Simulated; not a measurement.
# AuNa, a composed functional: a self-consistent calculation at fixed positions

Program: an electronic-structure code (development build), plane waves with its own PAW datasets. The cell is a known structure type with other elements put in, then strained and with its atoms displaced. It was generated, and needn't be a real material.

## Input

Lengths are in Å, energies in eV and positions fractional. Keys for the starting density, mixing and convergence are left out.

```yaml
crystal:
  lattice:
    - [0.118525, 2.861493, 2.800866]
    - [2.969723, 0.105811, 2.81358]
    - [2.976031, 2.880515, 0.099503]
  atoms:
    - { symbol: Au, position: [0.989328, 0.985708, 0.963147] }
    - { symbol: Na, position: [0.196425, 0.204866, 0.267862] }
kpoints:
  mp_grid: { grid: [4, 3, 3], shift: [0, 0, 0] }
magnetization:
  spin_polarized: false
scf:
  occupations: { method: gaussian, width: 0.0945 }
hamiltonian:
  pseudopotentials: { kind: paw }
  xc:
    exchange: pbe
    correlation: pbe
    exx: { coeff: 0.13, omega: 0.203 }
basis:
  ecutwfc: 420
```

## Result

The hybrid ran on the mesh above. Its free energy and density were then corrected to a 6×6×6 mesh, by adding the change that a PBE run showed between the two meshes.

- Free energy: -14635.9475 eV per cell, -7317.9738 eV per atom (its zero depends on the PAW datasets)
- Valence electrons: 28
- k-points at the start of the run: 19
- Spin: not polarised

Electrons near each atom are the smooth valence density's integral over a sphere (radii in Å: Au 1.40, Na 1.40). The spheres may overlap, only waves up to 11 Å⁻¹ are summed, and the values aren't ionic charges.

| Atom | Electrons |
|---|---|
| Au 1 | 17.96 |
| Na 2 | 8.94 |

Long-wave Fourier components of the smooth valence density, as its integral over the cell times exp(-iG·r), in electrons:

| h k l | d, Å | Re | Im |
|---|---|---|---|
| 1 1 1 | 3.389 | 8.69 | 11.0 |
| 0 0 1 | 3.232 | 11.5 | -3.90 |
| 0 1 0 | 3.225 | 14.4 | -5.42 |
| 1 0 0 | 3.209 | 14.7 | -5.59 |
| 0 1 1 | 2.910 | 4.42 | 2.51 |
| 1 0 1 | 2.815 | 4.31 | 1.83 |
| 1 1 0 | 2.755 | 5.52 | -2.02 |
| 1 1 2 | 2.068 | 11.1 | 6.47 |
| 1 2 1 | 2.040 | 10.3 | 7.23 |
| 2 1 1 | 1.999 | 9.90 | 7.11 |
| 1 -1 0 | 1.982 | 12.3 | 0.12 |
| 1 0 -1 | 1.963 | 11.5 | 1.15 |
| 0 1 -1 | 1.940 | 11.5 | 1.05 |
| 1 2 2 | 1.787 | 7.37 | -0.03 |

This state isn't known to be the ground state.
